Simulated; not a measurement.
# Sm3Pd3Tl3, PBE: a self-consistent calculation at fixed positions

Program: an electronic-structure code (development build), plane waves with its own PAW datasets. The cell matches entry 1523611 of the Crystallography Open Database, at 1.004 times its volume per atom.

## Input

Lengths are in Å, energies in eV and positions fractional. Keys for the starting density, mixing and convergence are left out.

```yaml
crystal:
  lattice:
    - [7.798574, 0.0, 0.0]
    - [-3.899287, 6.753763, 0.0]
    - [0.0, 0.0, 3.847711]
  atoms:
    - { symbol: Sm, position: [0.585, 0.0, 0.5] }
    - { symbol: Sm, position: [0.415, 0.415, 0.5] }
    - { symbol: Sm, position: [0.0, 0.585, 0.5] }
    - { symbol: Pd, position: [0.0, 0.0, 0.5] }
    - { symbol: Tl, position: [0.245, 0.0, 0.0] }
    - { symbol: Tl, position: [0.755, 0.755, 0.0] }
    - { symbol: Tl, position: [0.0, 0.245, 0.0] }
    - { symbol: Pd, position: [0.3333, 0.6667, 0.0] }
    - { symbol: Pd, position: [0.6667, 0.3333, 0.0] }
kpoints:
  mp_grid: { grid: [3, 3, 5], shift: [0.0, 0.0, 0.0] }
magnetization:
  spin_polarized: false
scf:
  occupations: { method: fermi_dirac }
  lower_state_search: "off"
hamiltonian:
  pseudopotentials: { kind: paw }
  xc: pbe
basis:
  ecutwfc: 420
```

## Result

- Free energy: -79976.4255 eV per cell, -8886.2695 eV per atom (its zero depends on the PAW datasets)
- Energy extrapolated to zero smearing: -79975.2132 eV per cell
- Valence electrons: 141
- k-points at the start of the run: 12
- Spin: not polarised

Electrons near each atom are the smooth valence density's integral over a sphere (radii in Å: Sm 1.40, Pd 1.40, Tl 1.40). The spheres may overlap, only waves up to 11 Å⁻¹ are summed, and the values aren't ionic charges.

| Atom | Electrons |
|---|---|
| Sm 1 | 13.71 |
| Sm 2 | 13.71 |
| Sm 3 | 13.71 |
| Pd 4 | 17.48 |
| Tl 5 | 11.47 |
| Tl 6 | 11.46 |
| Tl 7 | 11.47 |
| Pd 8 | 17.31 |
| Pd 9 | 17.31 |

Long-wave Fourier components of the smooth valence density, as its integral over the cell times exp(-iG·r), in electrons:

| h k l | d, Å | Re | Im |
|---|---|---|---|
| 1 -1 0 | 6.754 | 2.02 | 0.00 |
| 0 1 0 | 6.754 | 2.03 | 0.00 |
| 1 0 0 | 6.754 | 2.03 | 0.00 |
| 1 -2 0 | 3.899 | 19.9 | 3.36 |
| 2 -1 0 | 3.899 | 19.9 | -3.36 |
| 1 1 0 | 3.899 | 19.9 | 3.36 |
| 0 0 1 | 3.848 | 7.85 | 0.00 |
| 2 -2 0 | 3.377 | 11.2 | 0.00 |
| 0 2 0 | 3.377 | 11.1 | 0.00 |
| 2 0 0 | 3.377 | 11.1 | 0.00 |
| 1 -1 1 | 3.343 | -10.3 | 0.00 |
| 1 -1 -1 | 3.343 | -10.3 | 0.00 |
| 0 1 1 | 3.343 | -10.3 | 0.00 |
| 0 1 -1 | 3.343 | -10.3 | 0.00 |

This state isn't known to be the ground state.
